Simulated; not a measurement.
# Li3CaPb2, PBE with spin-orbit coupling: a self-consistent calculation at fixed positions

Program: an electronic-structure code (development build), plane waves with its own PAW datasets. The cell is a known structure type with other elements put in, at an estimated volume, with no exact symmetry. It was generated, and needn't be a real material.

## Input

Lengths are in Å, energies in eV and positions fractional. Keys for the starting density, mixing and convergence are left out.

```yaml
crystal:
  lattice:
    - [2.30812782, 4.00049416, -0.0017706]
    - [-2.31344753, 4.00356478, -0.00271472]
    - [0.00150862, -0.00413832, 7.38235887]
  atoms:
    - { symbol: Li, position: [0.352585, 0.341462, 0.647634] }
    - { symbol: Li, position: [0.676963, 0.669439, 0.35888] }
    - { symbol: Li, position: [0.008265, 0.996862, 0.520495] }
    - { symbol: Ca, position: [0.057196, 0.944919, 0.053413] }
    - { symbol: Pb, position: [0.272468, 0.353081, 0.287883] }
    - { symbol: Pb, position: [0.728203, 0.610036, 0.750151] }
kpoints:
  mp_grid: { grid: [5, 5, 3], shift: [0.0, 0.5, 0.0] }
magnetization:
  noncollinear: true
  spin_orbit: true
scf:
  occupations: { method: fermi_dirac }
hamiltonian:
  pseudopotentials: { kind: paw_fr }
  xc: pbe
basis:
  ecutwfc: 420
```

## Result

- Free energy: -26322.8555 eV per cell, -4387.1426 eV per atom (its zero depends on the PAW datasets)
- Energy extrapolated to zero smearing: -26322.8079 eV per cell
- Valence electrons: 47
- k-points at the start of the run: 38
- Spin: spinor wavefunctions, with every site's spin moment under 0.01 μB

Electrons near each atom are the smooth valence density's integral over a sphere (radii in Å: Li 1.40, Ca 1.40, Pb 1.40). The spheres may overlap, only waves up to 11 Å⁻¹ are summed, and the values aren't ionic charges.

| Atom | Electrons |
|---|---|
| Li 1 | 2.84 |
| Li 2 | 2.89 |
| Li 3 | 2.61 |
| Ca 4 | 8.41 |
| Pb 5 | 12.26 |
| Pb 6 | 12.14 |

Long-wave Fourier components of the smooth valence density, as its integral over the cell times exp(-iG·r), in electrons:

| h k l | d, Å | Re | Im |
|---|---|---|---|
| 0 0 1 | 7.382 | -0.62 | -2.16 |
| 0 1 0 | 4.005 | -6.94 | 0.89 |
| 1 1 0 | 4.002 | -4.90 | -1.24 |
| 1 0 0 | 4.000 | 3.64 | -2.34 |
| 0 0 2 | 3.691 | -11.1 | -0.32 |
| 0 1 -1 | 3.521 | 15.0 | 6.92 |
| 1 1 -1 | 3.520 | -4.10 | -1.48 |
| 0 1 1 | 3.519 | -2.82 | 0.11 |
| 1 0 -1 | 3.517 | 20.2 | 1.85 |
| 1 1 1 | 3.517 | 17.1 | -1.62 |
| 1 0 1 | 3.517 | -9.92 | -2.09 |
| 0 1 -2 | 2.715 | 14.0 | 7.12 |
| 1 1 -2 | 2.715 | 12.9 | 7.37 |
| 1 0 -2 | 2.713 | 8.59 | 1.49 |

This state isn't known to be the ground state.
